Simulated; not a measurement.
# Br6H2Cs2Si2Zr2O8, r2SCAN: a self-consistent calculation at fixed positions

Program: an electronic-structure code (development build), plane waves with its own PAW datasets. The cell is a stack of two films. It was generated, and needn't be a real material.

## Input

Lengths are in Å, energies in eV and positions fractional. Keys for the starting density, mixing and convergence are left out.

```yaml
crystal:
  lattice:
    - [6.359466, -0.005401, 0.06436]
    - [2.962021, 5.624831, -0.058483]
    - [0.119949, -0.18672, 12.077961]
  atoms:
    - { symbol: Br, position: [0.76019, 0.749154, 0.416951] }
    - { symbol: Br, position: [0.461171, 0.901112, 0.084601] }
    - { symbol: Br, position: [0.24824, 0.762747, 0.402311] }
    - { symbol: Br, position: [0.436376, 0.356098, 0.072422] }
    - { symbol: Br, position: [0.741525, 0.245342, 0.423128] }
    - { symbol: Br, position: [0.957016, 0.407425, 0.084787] }
    - { symbol: H, position: [0.594794, 0.558389, 0.235759] }
    - { symbol: H, position: [0.599584, 0.575781, 0.568256] }
    - { symbol: Cs, position: [0.95945, 0.915027, 0.085638] }
    - { symbol: Cs, position: [0.274265, 0.241074, 0.421617] }
    - { symbol: Si, position: [0.82962, 0.644569, 0.976071] }
    - { symbol: Si, position: [0.302679, 0.66293, 0.827958] }
    - { symbol: Zr, position: [0.26148, 0.192071, 0.970706] }
    - { symbol: Zr, position: [0.803339, 0.173636, 0.820673] }
    - { symbol: O, position: [0.361915, 0.386344, 0.88083] }
    - { symbol: O, position: [0.540869, 0.07767, 0.741936] }
    - { symbol: O, position: [0.574623, 0.584174, 0.760899] }
    - { symbol: O, position: [0.86349, 0.414035, 0.907114] }
    - { symbol: O, position: [0.682996, 0.950131, 0.909732] }
    - { symbol: O, position: [0.202958, 0.936538, 0.864724] }
    - { symbol: O, position: [0.046199, 0.259591, 0.726821] }
    - { symbol: O, position: [0.994133, 0.766898, 0.753949] }
kpoints:
  mp_grid: { grid: [3, 3, 2], shift: [0.0, 0.0, 0.0] }
magnetization:
  spin_polarized: false
scf:
  occupations: { method: fermi_dirac }
  lower_state_search: "off"
hamiltonian:
  pseudopotentials: { kind: paw }
  xc: r2scan
basis:
  ecutwfc: 500
```

## Result

- Free energy: -42364.7865 eV per cell, -1925.6721 eV per atom (its zero depends on the PAW datasets)
- Energy extrapolated to zero smearing: -42364.5295 eV per cell
- Valence electrons: 142
- k-points at the start of the run: 10
- Spin: not polarised

Electrons near each atom are the smooth valence density's integral over a sphere (radii in Å: Br 1.40, H 0.66, Cs 1.40, Si 1.40, Zr 1.40, O 0.95). The spheres may overlap, only waves up to 11 Å⁻¹ are summed, and the values aren't ionic charges.

| Atom | Electrons |
|---|---|
| Br 1 | 5.91 |
| Br 2 | 6.57 |
| Br 3 | 5.97 |
| Br 4 | 6.57 |
| Br 5 | 5.96 |
| Br 6 | 6.95 |
| H 7 | 0.46 |
| H 8 | 0.32 |
| Cs 9 | 6.85 |
| Cs 10 | 6.76 |
| Si 11 | 5.41 |
| Si 12 | 5.50 |
| Zr 13 | 11.08 |
| Zr 14 | 10.00 |
| O 15 | 5.83 |
| O 16 | 5.31 |
| O 17 | 5.61 |
| O 18 | 5.96 |
| O 19 | 5.67 |
| O 20 | 5.87 |
| O 21 | 5.36 |
| O 22 | 5.47 |

Long-wave Fourier components of the smooth valence density, as its integral over the cell times exp(-iG·r), in electrons:

| h k l | d, Å | Re | Im |
|---|---|---|---|
| 0 0 1 | 12.072 | 37.8 | 26.2 |
| 0 0 2 | 6.036 | 9.00 | 33.8 |
| 1 0 0 | 5.627 | 1.52 | 1.17 |
| 0 1 0 | 5.625 | 7.79 | -16.1 |
| 1 1 0 | 5.442 | -4.95 | -0.70 |
| 1 0 1 | 5.165 | -3.68 | -0.84 |
| 0 1 -1 | 5.161 | -3.74 | -13.4 |
| 0 1 1 | 5.039 | 12.3 | -6.24 |
| 1 0 -1 | 5.038 | 7.35 | -5.40 |
| 1 1 1 | 4.963 | -7.07 | 5.09 |
| 1 1 -1 | 4.959 | -7.32 | -5.91 |
| 1 0 2 | 4.184 | -2.33 | -9.38 |
| 0 1 -2 | 4.181 | -5.94 | -8.71 |
| 0 1 2 | 4.053 | 5.82 | -3.11 |

This state isn't known to be the ground state.
